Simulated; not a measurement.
# O8Sr4Y2, r2SCAN: a self-consistent calculation at fixed positions

Program: an electronic-structure code (development build), plane waves with its own PAW datasets. The cell is a known structure type with other elements put in, then strained and with its atoms displaced. It was generated, and needn't be a real material.

## Input

Lengths are in Å, energies in eV and positions fractional. Keys for the starting density, mixing and convergence are left out.

```yaml
crystal:
  lattice:
    - [6.125334, 0.033501, -0.243901]
    - [0.056242, 10.217344, 0.026474]
    - [-0.142969, 0.009244, 3.689392]
  atoms:
    - { symbol: O, position: [0.392911, 0.303177, 0.017831] }
    - { symbol: O, position: [0.651062, 0.673173, 0.054273] }
    - { symbol: O, position: [0.895848, 0.217769, 0.006184] }
    - { symbol: O, position: [0.158404, 0.813882, 0.024391] }
    - { symbol: Sr, position: [0.089618, 0.321023, 0.525281] }
    - { symbol: Sr, position: [0.939459, 0.662139, 0.520624] }
    - { symbol: Sr, position: [0.551794, 0.17502, 0.45773] }
    - { symbol: Sr, position: [0.421626, 0.791916, 0.535779] }
    - { symbol: "Y", position: [0.024443, 0.011336, 0.996794] }
    - { symbol: "Y", position: [0.518779, 0.488153, 0.02595] }
    - { symbol: O, position: [0.231311, 0.009766, 0.51421] }
    - { symbol: O, position: [0.764051, 0.939007, 0.4866] }
    - { symbol: O, position: [0.744764, 0.448907, 0.485196] }
    - { symbol: O, position: [0.291143, 0.5653, 0.47646] }
kpoints:
  mp_grid: { grid: [3, 2, 5], shift: [0.0, 0.0, 0.0] }
magnetization:
  spin_polarized: false
scf:
  occupations: { method: gaussian, width: 0.1257 }
  lower_state_search: "off"
hamiltonian:
  pseudopotentials: { kind: paw }
  xc: r2scan
basis:
  ecutwfc: 500
```

## Result

- Free energy: -26507.1377 eV per cell, -1893.3670 eV per atom (its zero depends on the PAW datasets)
- Energy extrapolated to zero smearing: -26507.0656 eV per cell
- Valence electrons: 110
- k-points at the start of the run: 16
- Spin: not polarised

Electrons near each atom are the smooth valence density's integral over a sphere (radii in Å: O 0.95, Sr 1.40, Y 1.40). The spheres may overlap, only waves up to 11 Å⁻¹ are summed, and the values aren't ionic charges.

| Atom | Electrons |
|---|---|
| O 1 | 5.76 |
| O 2 | 5.68 |
| O 3 | 5.64 |
| O 4 | 5.63 |
| Sr 5 | 8.15 |
| Sr 6 | 8.14 |
| Sr 7 | 8.12 |
| Sr 8 | 8.16 |
| Y 9 | 9.01 |
| Y 10 | 9.26 |
| O 11 | 5.66 |
| O 12 | 5.51 |
| O 13 | 5.66 |
| O 14 | 5.65 |

Long-wave Fourier components of the smooth valence density, as its integral over the cell times exp(-iG·r), in electrons:

| h k l | d, Å | Re | Im |
|---|---|---|---|
| 0 1 0 | 10.217 | -3.07 | 0.47 |
| 1 0 0 | 6.111 | -1.16 | -2.81 |
| 1 1 0 | 5.271 | 14.3 | -5.22 |
| 1 -1 0 | 5.219 | 11.3 | -4.10 |
| 0 2 0 | 5.108 | -1.26 | 0.24 |
| 1 2 0 | 3.941 | 7.39 | 2.16 |
| 1 -2 0 | 3.898 | -4.92 | 1.26 |
| 0 0 1 | 3.681 | -10.2 | -3.96 |
| 0 1 1 | 3.469 | -0.30 | -2.11 |
| 0 1 -1 | 3.457 | 0.83 | -5.82 |
| 0 3 0 | 3.406 | 5.56 | 4.75 |
| 1 0 -1 | 3.268 | -1.86 | -2.73 |
| 1 1 -1 | 3.114 | 17.2 | -0.71 |
| 1 -1 -1 | 3.112 | 22.1 | -0.81 |

This state isn't known to be the ground state.
